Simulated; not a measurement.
# Cl8Os2, PBE: a self-consistent calculation at fixed positions

Program: an electronic-structure code (development build), plane waves with its own PAW datasets. The cell is strained, with displaced atoms. It was generated, and needn't be a real material.

## Input

Lengths are in Å, energies in eV and positions fractional. Keys for the starting density, mixing and convergence are left out.

```yaml
crystal:
  lattice:
    - [3.995111, 4.172659, 0.00454]
    - [3.978633, -4.156967, 0.000592]
    - [-0.004608, -0.003376, -7.169933]
  atoms:
    - { symbol: Cl, position: [0.188613, 0.807697, 0.250493] }
    - { symbol: Cl, position: [0.193847, 0.83039, 0.749005] }
    - { symbol: Cl, position: [0.813571, 0.190947, 0.258433] }
    - { symbol: Cl, position: [0.806457, 0.190202, 0.737143] }
    - { symbol: Os, position: [0.000726, 0.003895, 0.995664] }
    - { symbol: Os, position: [0.002492, 0.99121, 0.497515] }
    - { symbol: Cl, position: [0.283278, 0.278287, 0.991941] }
    - { symbol: Cl, position: [0.285286, 0.285248, 0.502416] }
    - { symbol: Cl, position: [0.714152, 0.710698, 0.996963] }
    - { symbol: Cl, position: [0.719031, 0.709729, 0.500389] }
kpoints:
  mp_grid: { grid: [3, 3, 3], shift: [0.5, 0.5, 0.0] }
magnetization:
  spin_polarized: false
scf:
  occupations: { method: fermi_dirac }
  lower_state_search: "off"
hamiltonian:
  pseudopotentials: { kind: paw }
  xc: pbe
basis:
  ecutwfc: 420
```

## Result

- Free energy: -31408.4751 eV per cell, -3140.8475 eV per atom (its zero depends on the PAW datasets)
- Energy extrapolated to zero smearing: -31408.2727 eV per cell
- Valence electrons: 88
- k-points at the start of the run: 14
- Spin: not polarised

Electrons near each atom are the smooth valence density's integral over a sphere (radii in Å: Cl 1.28, Os 1.40). The spheres may overlap, only waves up to 11 Å⁻¹ are summed, and the values aren't ionic charges.

| Atom | Electrons |
|---|---|
| Cl 1 | 6.26 |
| Cl 2 | 6.32 |
| Cl 3 | 6.26 |
| Cl 4 | 6.24 |
| Os 5 | 14.87 |
| Os 6 | 14.98 |
| Cl 7 | 6.25 |
| Cl 8 | 6.21 |
| Cl 9 | 6.20 |
| Cl 10 | 6.23 |

Long-wave Fourier components of the smooth valence density, as its integral over the cell times exp(-iG·r), in electrons:

| h k l | d, Å | Re | Im |
|---|---|---|---|
| 0 0 1 | 7.170 | -0.90 | 0.69 |
| 1 0 0 | 5.771 | 30.2 | -0.28 |
| 0 1 0 | 5.749 | 30.5 | -0.02 |
| 1 0 -1 | 4.499 | -0.55 | -0.14 |
| 1 0 1 | 4.492 | -0.16 | -0.78 |
| 0 1 -1 | 4.486 | -0.54 | -1.09 |
| 0 1 1 | 4.484 | 0.52 | 0.36 |
| 1 -1 0 | 4.165 | 28.8 | -1.47 |
| 1 1 0 | 3.987 | 23.7 | -0.89 |
| 1 -1 -1 | 3.603 | 0.01 | -0.11 |
| 1 -1 1 | 3.600 | 0.90 | 1.35 |
| 0 0 2 | 3.585 | 20.9 | 1.08 |
| 1 1 -1 | 3.486 | -1.09 | -0.78 |
| 1 1 1 | 3.482 | -0.17 | -1.31 |

This state isn't known to be the ground state.
